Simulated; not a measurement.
# SiRb2F6B, r2SCAN: a self-consistent calculation at fixed positions

Program: an electronic-structure code (development build), plane waves with its own PAW datasets. The cell is a crystal's, with a point defect. It was generated, and needn't be a real material.

## Input

Lengths are in Å, energies in eV and positions fractional. Keys for the starting density, mixing and convergence are left out.

```yaml
crystal:
  lattice:
    - [0.006464, 4.3628, 4.481318]
    - [4.533739, -0.031358, 4.519139]
    - [4.540157, 4.407039, -0.037776]
  atoms:
    - { symbol: Si, position: [0.992062, 0.004103, 0.008716] }
    - { symbol: Rb, position: [0.253844, 0.242229, 0.243241] }
    - { symbol: Rb, position: [0.7397, 0.758193, 0.752046] }
    - { symbol: F, position: [0.805786, 0.204358, 0.207436] }
    - { symbol: F, position: [0.216699, 0.788622, 0.214823] }
    - { symbol: F, position: [0.210099, 0.796923, 0.790313] }
    - { symbol: F, position: [0.773469, 0.215244, 0.790277] }
    - { symbol: F, position: [0.204062, 0.194551, 0.811764] }
    - { symbol: F, position: [0.802657, 0.778081, 0.22125] }
    - { symbol: B, position: [0.521894, 0.522456, 0.411187] }
kpoints:
  mp_grid: { grid: [4, 4, 4], shift: [0.0, 0.5, 0.5] }
magnetization:
  spin_polarized: false
scf:
  occupations: { method: fermi_dirac, width: 0.0228 }
  lower_state_search: "off"
hamiltonian:
  pseudopotentials: { kind: paw }
  xc: r2scan
total_charge: 2
basis:
  ecutwfc: 500
```

## Result

- Free energy: -12218.6071 eV per cell, -1221.8607 eV per atom (its zero depends on the PAW datasets)
- Energy extrapolated to zero smearing: -12218.5840 eV per cell
- Valence electrons: 65
- k-points at the start of the run: 32
- Spin: not polarised

Electrons near each atom are the smooth valence density's integral over a sphere (radii in Å: Si 1.40, Rb 1.40, F 0.96, B 1.15). The spheres may overlap, only waves up to 11 Å⁻¹ are summed, and the values aren't ionic charges.

| Atom | Electrons |
|---|---|
| Si 1 | 4.41 |
| Rb 2 | 7.40 |
| Rb 3 | 7.40 |
| F 4 | 6.68 |
| F 5 | 6.64 |
| F 6 | 6.59 |
| F 7 | 6.60 |
| F 8 | 6.65 |
| F 9 | 6.64 |
| B 10 | 1.49 |

Long-wave Fourier components of the smooth valence density, as its integral over the cell times exp(-iG·r), in electrons:

| h k l | d, Å | Re | Im |
|---|---|---|---|
| 0 0 1 | 5.211 | 11.0 | -1.41 |
| 0 1 0 | 5.201 | 11.1 | 0.41 |
| 1 1 1 | 5.152 | 9.24 | -0.83 |
| 1 0 0 | 5.142 | 9.86 | 0.13 |
| 0 1 1 | 4.534 | 5.48 | -0.30 |
| 1 1 0 | 4.519 | 5.63 | -1.76 |
| 1 0 1 | 4.400 | 4.53 | -2.11 |
| 1 2 1 | 3.200 | 2.86 | 0.29 |
| 1 0 -1 | 3.200 | 3.05 | -0.20 |
| 0 1 -1 | 3.179 | 2.36 | -2.74 |
| 1 1 2 | 3.162 | 1.50 | 0.00 |
| 1 -1 0 | 3.153 | 2.23 | -0.94 |
| 2 1 1 | 3.126 | 2.01 | -0.26 |
| 1 1 -1 | 2.733 | -2.20 | -0.78 |

This state isn't known to be the ground state.
